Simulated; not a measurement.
# Se4I4As4, r2SCAN: a self-consistent calculation at fixed positions

Program: an electronic-structure code (development build), plane waves with its own PAW datasets. The cell matches entry 1530126 of the Crystallography Open Database, at 1.048 times its volume per atom.

## Input

Lengths are in Å, energies in eV and positions fractional. Keys for the starting density, mixing and convergence are left out.

```yaml
crystal:
  lattice:
    - [8.978088, 0.0, 0.0]
    - [0.0, 4.254917, 0.0]
    - [-0.670122, 0.0, 9.906176]
  atoms:
    - { symbol: Se, position: [0.097, 0.0389, 0.1814] }
    - { symbol: Se, position: [0.403, 0.5389, 0.3186] }
    - { symbol: Se, position: [0.903, 0.9611, 0.8186] }
    - { symbol: Se, position: [0.597, 0.4611, 0.6814] }
    - { symbol: I, position: [0.2758, 0.4894, 0.9181] }
    - { symbol: I, position: [0.2242, 0.9894, 0.5819] }
    - { symbol: I, position: [0.7242, 0.5106, 0.0819] }
    - { symbol: I, position: [0.7758, 0.0106, 0.4181] }
    - { symbol: As, position: [0.3579, 0.1378, 0.1392] }
    - { symbol: As, position: [0.1421, 0.6378, 0.3608] }
    - { symbol: As, position: [0.6421, 0.8622, 0.8608] }
    - { symbol: As, position: [0.8579, 0.3622, 0.6392] }
kpoints:
  mp_grid: { grid: [2, 4, 2], shift: [0.0, 0.5, 0.0] }
magnetization:
  spin_polarized: false
scf:
  occupations: { method: fermi_dirac }
  lower_state_search: "off"
hamiltonian:
  pseudopotentials: { kind: paw }
  xc: r2scan
basis:
  ecutwfc: 500
```

## Result

- Free energy: -71485.0427 eV per cell, -5957.0869 eV per atom (its zero depends on the PAW datasets)
- Energy extrapolated to zero smearing: -71485.0426 eV per cell
- Valence electrons: 192
- k-points at the start of the run: 8
- Spin: not polarised

Electrons near each atom are the smooth valence density's integral over a sphere (radii in Å: Se 1.40, I 1.40, As 1.40). The spheres may overlap, only waves up to 11 Å⁻¹ are summed, and the values aren't ionic charges.

| Atom | Electrons |
|---|---|
| Se 1 | 14.97 |
| Se 2 | 14.97 |
| Se 3 | 14.97 |
| Se 4 | 14.97 |
| I 5 | 15.05 |
| I 6 | 15.05 |
| I 7 | 15.05 |
| I 8 | 15.05 |
| As 9 | 13.82 |
| As 10 | 13.82 |
| As 11 | 13.82 |
| As 12 | 13.82 |

Long-wave Fourier components of the smooth valence density, as the integral over the cell of the density times exp(-iG·r), in electrons:

| h k l | d, Å | Re | Im |
|---|---|---|---|
| 1 0 -1 | 6.879 | 23.3 | 0.00 |
| 1 0 1 | 6.432 | -43.3 | 0.00 |
| 0 0 2 | 4.953 | -15.9 | 0.00 |
| 2 0 0 | 4.479 | -41.7 | 0.00 |
| 0 1 1 | 3.909 | -3.14 | 0.00 |
| 0 1 -1 | 3.909 | -3.14 | 0.00 |
| 1 1 0 | 3.843 | 28.7 | 0.00 |
| 1 -1 0 | 3.843 | 28.7 | 0.00 |
| 1 1 -1 | 3.619 | -29.2 | 0.00 |
| 1 -1 -1 | 3.619 | 29.2 | 0.00 |
| 1 1 1 | 3.549 | -14.8 | 0.00 |
| 1 -1 1 | 3.549 | 14.8 | 0.00 |
| 2 0 -2 | 3.439 | -26.4 | 0.00 |
| 0 1 2 | 3.228 | -36.6 | 0.00 |

This state isn't known to be the ground state.
